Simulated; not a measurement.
# Ag2Se8Cu2K4, r2SCAN: a self-consistent calculation at fixed positions

Program: an electronic-structure code (development build), plane waves with its own PAW datasets. The cell is a known structure type with other elements put in, at an estimated volume. It was generated, and needn't be a real material.

## Input

Lengths are in Å, energies in eV and positions fractional. Keys for the starting density, mixing and convergence are left out.

```yaml
crystal:
  lattice:
    - [-5.832691, 0.0, 0.0]
    - [2.916346, 0.0, 12.174408]
    - [2.916346, 6.855319, 0.0]
  atoms:
    - { symbol: Ag, position: [0.625, 0.25, 0.25] }
    - { symbol: Ag, position: [0.375, 0.75, 0.75] }
    - { symbol: Se, position: [0.54478, 0.3647, 0.45646] }
    - { symbol: Se, position: [0.81992, 0.3647, 0.04354] }
    - { symbol: Se, position: [0.22362, 0.1353, 0.04354] }
    - { symbol: Se, position: [0.91168, 0.1353, 0.45646] }
    - { symbol: Se, position: [0.45522, 0.6353, 0.54354] }
    - { symbol: Se, position: [0.18008, 0.6353, 0.95646] }
    - { symbol: Se, position: [0.77638, 0.8647, 0.95646] }
    - { symbol: Se, position: [0.08832, 0.8647, 0.54354] }
    - { symbol: Cu, position: [0.125, 0.25, 0.25], spin: 1.0 }
    - { symbol: Cu, position: [0.875, 0.75, 0.75], spin: -1.0 }
    - { symbol: K, position: [0.4454, 0.8908, 0.25] }
    - { symbol: K, position: [0.8046, 0.6092, 0.25] }
    - { symbol: K, position: [0.5546, 0.1092, 0.75] }
    - { symbol: K, position: [0.1954, 0.3908, 0.75] }
kpoints:
  mp_grid: { grid: [4, 2, 3], shift: [0.0, 0.5, 0.5] }
magnetization:
  spin_polarized: true
scf:
  occupations: { method: fermi_dirac, width: 0.0517 }
hamiltonian:
  pseudopotentials: { kind: paw }
  xc: r2scan
basis:
  ecutwfc: 500
```

## Result

- Free energy: -78471.6215 eV per cell, -4904.4763 eV per atom (its zero depends on the PAW datasets)
- Energy extrapolated to zero smearing: -78471.5756 eV per cell
- Valence electrons: 240
- k-points at the start of the run: 12
- Spin: collinear, with every site's spin moment under 0.01 μB

Electrons near each atom are the smooth valence density's integral over a sphere (radii in Å: Ag 1.40, Se 1.40, Cu 1.40, K 1.40). The spheres may overlap, only waves up to 11 Å⁻¹ are summed, and the values aren't ionic charges.

| Atom | Electrons |
|---|---|
| Ag 1 | 18.33 |
| Ag 2 | 18.33 |
| Se 3 | 14.95 |
| Se 4 | 14.95 |
| Se 5 | 14.95 |
| Se 6 | 14.95 |
| Se 7 | 14.95 |
| Se 8 | 14.95 |
| Se 9 | 14.95 |
| Se 10 | 14.95 |
| Cu 11 | 18.43 |
| Cu 12 | 18.43 |
| K 13 | 7.79 |
| K 14 | 7.79 |
| K 15 | 7.79 |
| K 16 | 7.79 |

Long-wave Fourier components of the smooth valence density, as its integral over the cell times exp(-iG·r), in electrons:

| h k l | d, Å | Re | Im |
|---|---|---|---|
| 0 2 0 | 6.087 | -78.1 | 0.00 |
| 0 1 1 | 5.973 | -73.4 | 0.00 |
| 0 1 -1 | 5.973 | 73.4 | 0.00 |
| 1 0 0 | 5.241 | 6.11 | 0.00 |
| 1 0 -1 | 5.241 | 6.10 | 0.00 |
| 1 -1 0 | 5.241 | 6.10 | 0.00 |
| 1 -1 -1 | 5.241 | -6.10 | 0.00 |
| 1 -2 0 | 4.477 | 22.1 | 0.00 |
| 1 -2 -1 | 4.477 | 22.1 | 0.00 |
| 1 1 -1 | 4.477 | -22.1 | 0.00 |
| 1 1 0 | 4.477 | 22.1 | 0.00 |
| 1 2 -1 | 3.607 | -30.0 | 0.00 |
| 1 -3 0 | 3.607 | -30.0 | 0.00 |
| 1 -3 -1 | 3.607 | 30.0 | 0.00 |

This state isn't known to be the ground state.
